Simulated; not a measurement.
# Mg2Cl4, a composed functional: a self-consistent calculation at fixed positions

Program: an electronic-structure code (development build), plane waves with its own PAW datasets. The cell is strained, with displaced atoms. It was generated, and needn't be a real material.

## Input

Lengths are in Å, energies in eV and positions fractional. Keys for the starting density, mixing and convergence are left out.

```yaml
crystal:
  lattice:
    - [5.339871, 3.060298, 0.068903]
    - [-1.780409, 3.061081, 0.050287]
    - [0.015402, -1.937152, 5.951622]
  atoms:
    - { symbol: Mg, position: [0.001307, 0.007646, 4.6e-05] }
    - { symbol: Mg, position: [0.504285, 0.506224, 0.003852] }
    - { symbol: Cl, position: [0.128728, 0.372743, 0.747316] }
    - { symbol: Cl, position: [0.6207, 0.871511, 0.741922] }
    - { symbol: Cl, position: [0.377302, 0.130646, 0.255177] }
    - { symbol: Cl, position: [0.872123, 0.630666, 0.256268] }
kpoints:
  mp_grid: { grid: [3, 5, 3], shift: [0.5, 0.5, 0.5] }
magnetization:
  spin_polarized: false
scf:
  occupations: { method: fermi_dirac }
  lower_state_search: "off"
hamiltonian:
  pseudopotentials: { kind: paw }
  xc: { exchange: r2scan, correlation: pbesol }
basis:
  ecutwfc: 500
```

## Result

- Free energy: -8215.8676 eV per cell, -1369.3113 eV per atom (its zero depends on the PAW datasets)
- Energy extrapolated to zero smearing: -8215.8676 eV per cell
- Valence electrons: 48
- k-points at the start of the run: 23
- Spin: not polarised

Electrons near each atom are the smooth valence density's integral over a sphere (radii in Å: Mg 1.40, Cl 1.28). The spheres may overlap, only waves up to 11 Å⁻¹ are summed, and the values aren't ionic charges.

| Atom | Electrons |
|---|---|
| Mg 1 | 8.87 |
| Mg 2 | 8.91 |
| Cl 3 | 6.29 |
| Cl 4 | 6.28 |
| Cl 5 | 6.29 |
| Cl 6 | 6.29 |

Long-wave Fourier components of the smooth valence density, as the integral over the cell of the density times exp(-iG·r), in electrons:

| h k l | d, Å | Re | Im |
|---|---|---|---|
| 1 0 0 | 6.088 | -0.36 | 0.09 |
| 0 0 1 | 5.985 | 16.6 | -0.20 |
| 1 0 -1 | 4.623 | -0.21 | -0.14 |
| 1 0 1 | 3.984 | 0.38 | 0.14 |
| 0 1 0 | 3.421 | -0.03 | -0.05 |
| 0 1 -1 | 3.369 | -0.07 | -0.34 |
| 2 0 0 | 3.044 | 14.1 | -0.50 |
| 1 -1 0 | 3.040 | 14.5 | 0.37 |
| 1 1 -1 | 2.999 | 14.0 | -0.69 |
| 0 0 2 | 2.993 | -0.03 | -0.32 |
| 1 1 0 | 2.928 | 0.24 | -0.77 |
| 1 -1 1 | 2.900 | 0.42 | 0.07 |
| 2 0 -1 | 2.891 | 0.47 | -0.39 |
| 1 0 -2 | 2.858 | 0.06 | -0.35 |

This state isn't known to be the ground state.
